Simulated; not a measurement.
# NiRh2, LDA with spin-orbit coupling: a self-consistent calculation at fixed positions

Program: an electronic-structure code (development build), plane waves with its own PAW datasets. The cell is a known structure type with other elements put in, at an estimated volume. It was generated, and needn't be a real material.

## Input

Lengths are in Å, energies in eV and positions fractional. Keys for the starting density, mixing and convergence are left out.

```yaml
crystal:
  lattice:
    - [2.98388686, 0.0, 0.0]
    - [-1.49194343, 2.584122, 0.0]
    - [-1.49194343, 0.86137101, 4.83243674]
  atoms:
    - { symbol: Ni, position: [0.0, 0.0, 0.0], spin: 2, spin_axis: [1.0, 0.0, 0.0] }
    - { symbol: Rh, position: [0.58833, 0.41167, 0.765], spin: 1, spin_axis: [1.0, 0.0, 0.0] }
    - { symbol: Rh, position: [0.41167, 0.58833, 0.235], spin: 1, spin_axis: [1.0, 0.0, 0.0] }
kpoints:
  mp_grid: { grid: [7, 7, 4], shift: [0.0, 0.0, 0.0] }
magnetization:
  noncollinear: true
  spin_orbit: true
scf:
  occupations: { method: gaussian, width: 0.0103 }
hamiltonian:
  pseudopotentials: { kind: paw_fr }
  xc: lda
basis:
  ecutwfc: 420
```

## Result

- Free energy: -18328.2116 eV per cell, -6109.4039 eV per atom (its zero depends on the PAW datasets)
- Energy extrapolated to zero smearing: -18328.2114 eV per cell
- Valence electrons: 52
- k-points at the start of the run: 99
- Spin: spinor wavefunctions, with every site's spin moment under 0.01 μB

Electrons near each atom are the smooth valence density's integral over a sphere (radii in Å: Ni 1.38, Rh 1.40). The spheres may overlap, only waves up to 11 Å⁻¹ are summed, and the values aren't ionic charges.

| Atom | Electrons |
|---|---|
| Ni 1 | 20.75 |
| Rh 2 | 17.15 |
| Rh 3 | 17.15 |

Long-wave Fourier components of the smooth valence density, as its integral over the cell times exp(-iG·r), in electrons:

| h k l | d, Å | Re | Im |
|---|---|---|---|
| 0 0 1 | 4.832 | 18.6 | 0.00 |
| 0 1 0 | 2.544 | -3.09 | 0.00 |
| 1 0 0 | 2.544 | -3.09 | 0.00 |
| 1 -1 -1 | 2.544 | -3.09 | 0.00 |
| 1 0 -1 | 2.434 | 19.8 | 0.00 |
| 1 -1 0 | 2.434 | 19.8 | 0.00 |
| 0 1 1 | 2.434 | 19.8 | 0.00 |
| 0 0 2 | 2.416 | -4.86 | 0.00 |
| 0 1 -1 | 2.104 | 2.08 | 0.00 |
| 1 0 1 | 2.104 | 2.08 | 0.00 |
| 1 -1 -2 | 2.104 | 2.07 | 0.00 |
| 1 0 -2 | 1.929 | 21.9 | 0.00 |
| 1 -1 1 | 1.929 | 21.9 | 0.00 |
| 0 1 2 | 1.929 | 21.9 | 0.00 |

This state isn't known to be the ground state.
